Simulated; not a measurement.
# Tm4Dy4O8, a composed functional: a self-consistent calculation at fixed positions

Program: an electronic-structure code (development build), plane waves with its own PAW datasets. The cell is a known structure type with other elements put in, at an estimated volume. It was generated, and needn't be a real material.

## Input

Lengths are in Å, energies in eV and positions fractional. Keys for the starting density, mixing and convergence are left out.

```yaml
crystal:
  lattice:
    - [6.727781, 0.0, 0.0]
    - [0.0, 6.679068, 0.0]
    - [-3.329185, 0.0, 5.951991]
  atoms:
    - { symbol: Tm, position: [0.25, 0.625, 0.0] }
    - { symbol: Tm, position: [0.75, 0.125, 0.5] }
    - { symbol: Tm, position: [0.75, 0.375, 0.0] }
    - { symbol: Tm, position: [0.25, 0.875, 0.5] }
    - { symbol: Dy, position: [0.25, 0.125, 0.0] }
    - { symbol: Dy, position: [0.75, 0.625, 0.5] }
    - { symbol: Dy, position: [0.75, 0.875, 0.0] }
    - { symbol: Dy, position: [0.25, 0.375, 0.5] }
    - { symbol: O, position: [0.0, 0.15, 0.2] }
    - { symbol: O, position: [0.0, 0.65, 0.3] }
    - { symbol: O, position: [0.0, 0.85, 0.8] }
    - { symbol: O, position: [0.0, 0.35, 0.7] }
    - { symbol: O, position: [0.45, 0.1, 0.75] }
    - { symbol: O, position: [0.55, 0.6, 0.75] }
    - { symbol: O, position: [0.55, 0.9, 0.25] }
    - { symbol: O, position: [0.45, 0.4, 0.25] }
kpoints:
  mp_grid: { grid: [3, 3, 3], shift: [0.5, 0.0, 0.5] }
magnetization:
  spin_polarized: false
scf:
  occupations: { method: fermi_dirac }
  lower_state_search: "off"
hamiltonian:
  pseudopotentials: { kind: paw }
  xc: { exchange: { pbe: 0.76, rpbe: 0.24 }, correlation: lda }
basis:
  ecutwfc: 420
```

## Result

- Free energy: -99332.7829 eV per cell, -6208.2989 eV per atom (its zero depends on the PAW datasets)
- Energy extrapolated to zero smearing: -99331.0834 eV per cell
- Valence electrons: 220
- k-points at the start of the run: 10
- Spin: not polarised

Electrons near each atom are the smooth valence density's integral over a sphere (radii in Å: Tm 1.40, Dy 1.40, O 0.95). The spheres may overlap, only waves up to 11 Å⁻¹ are summed, and the values aren't ionic charges.

| Atom | Electrons |
|---|---|
| Tm 1 | 21.11 |
| Tm 2 | 21.11 |
| Tm 3 | 21.11 |
| Tm 4 | 21.11 |
| Dy 5 | 17.98 |
| Dy 6 | 17.98 |
| Dy 7 | 17.98 |
| Dy 8 | 17.98 |
| O 9 | 5.70 |
| O 10 | 5.70 |
| O 11 | 5.70 |
| O 12 | 5.70 |
| O 13 | 5.69 |
| O 14 | 5.69 |
| O 15 | 5.69 |
| O 16 | 5.69 |

Long-wave Fourier components of the smooth valence density, as its integral over the cell times exp(-iG·r), in electrons:

| h k l | d, Å | Re | Im |
|---|---|---|---|
| 1 0 0 | 5.872 | 1.13 | 0.00 |
| 0 1 1 | 4.444 | -4.79 | 0.00 |
| 0 1 -1 | 4.444 | -4.79 | 0.00 |
| 1 1 0 | 4.410 | 4.79 | 0.00 |
| 1 -1 0 | 4.410 | -4.79 | 0.00 |
| 1 1 -1 | 4.397 | -1.50 | 0.00 |
| 1 -1 -1 | 4.397 | -1.50 | 0.00 |
| 1 0 -2 | 3.409 | 2.81 | 0.00 |
| 1 1 1 | 3.049 | 8.11 | 0.00 |
| 1 -1 1 | 3.049 | 8.11 | 0.00 |
| 1 1 -2 | 3.037 | 21.0 | 0.00 |
| 1 -1 -2 | 3.037 | -21.0 | 0.00 |
| 2 1 -1 | 3.004 | 20.9 | 0.00 |
| 2 -1 -1 | 3.004 | 20.9 | 0.00 |

This state isn't known to be the ground state.
